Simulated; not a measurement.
# Na2Sc2O4, a composed functional: a self-consistent calculation at fixed positions

Program: an electronic-structure code (development build), plane waves with its own PAW datasets. The cell is a known structure type with other elements put in, at an estimated volume, with no exact symmetry. It was generated, and needn't be a real material.

## Input

Lengths are in Å, energies in eV and positions fractional. Keys for the starting density, mixing and convergence are left out.

```yaml
crystal:
  lattice:
    - [4.54767642, 2.67719358, -0.16446893]
    - [-1.56355048, 2.75973964, -0.03937935]
    - [-0.08330896, -1.96581327, 5.47249705]
  atoms:
    - { symbol: Na, position: [0.243599, 0.735638, 0.482769] }
    - { symbol: Na, position: [0.72071, 0.372147, 0.480586] }
    - { symbol: Sc, position: [0.994069, 0.037864, 0.971702] }
    - { symbol: Sc, position: [0.491359, 0.524743, 0.072413] }
    - { symbol: O, position: [0.092023, 0.35156, 0.770563] }
    - { symbol: O, position: [0.661095, 0.825402, 0.79103] }
    - { symbol: O, position: [0.361892, 0.095149, 0.228062] }
    - { symbol: O, position: [0.844341, 0.679597, 0.192388] }
kpoints:
  mp_grid: { grid: [4, 6, 4], shift: [0.5, 0.5, 0.5] }
magnetization:
  spin_polarized: false
scf:
  occupations: { method: fermi_dirac }
  lower_state_search: "off"
hamiltonian:
  pseudopotentials: { kind: paw }
  xc: { exchange: { b88: 0.49, pbe: 0.51 }, correlation: lda }
basis:
  ecutwfc: 420
```

## Result

- Free energy: -9632.7925 eV per cell, -1204.0991 eV per atom (its zero depends on the PAW datasets)
- Energy extrapolated to zero smearing: -9632.7925 eV per cell
- Valence electrons: 64
- k-points at the start of the run: 48
- Spin: not polarised

Electrons near each atom are the smooth valence density's integral over a sphere (radii in Å: Na 1.40, Sc 1.40, O 0.95). The spheres may overlap, only waves up to 11 Å⁻¹ are summed, and the values aren't ionic charges.

| Atom | Electrons |
|---|---|
| Na 1 | 8.50 |
| Na 2 | 8.80 |
| Sc 3 | 10.54 |
| Sc 4 | 10.39 |
| O 5 | 5.77 |
| O 6 | 5.76 |
| O 7 | 5.86 |
| O 8 | 5.81 |

Long-wave Fourier components of the smooth valence density, as the integral over the cell of the density times exp(-iG·r), in electrons:

| h k l | d, Å | Re | Im |
|---|---|---|---|
| 0 0 1 | 5.417 | 5.87 | -3.82 |
| 1 0 0 | 5.152 | 0.15 | 1.87 |
| 1 0 -1 | 4.221 | 3.74 | -5.48 |
| 1 0 1 | 3.383 | 0.60 | 8.22 |
| 0 1 -1 | 3.063 | 3.81 | -2.64 |
| 0 1 0 | 3.023 | -4.12 | 3.29 |
| 1 1 -1 | 2.721 | -5.39 | 3.69 |
| 0 0 2 | 2.708 | 6.23 | -0.49 |
| 1 -1 0 | 2.667 | 4.79 | -2.11 |
| 1 0 -2 | 2.647 | 0.64 | -5.89 |
| 2 0 0 | 2.576 | -3.42 | -1.31 |
| 1 -1 1 | 2.553 | 5.90 | 6.80 |
| 1 1 0 | 2.553 | 6.34 | -6.51 |
| 2 0 -1 | 2.552 | 6.68 | 2.17 |

This state isn't known to be the ground state.
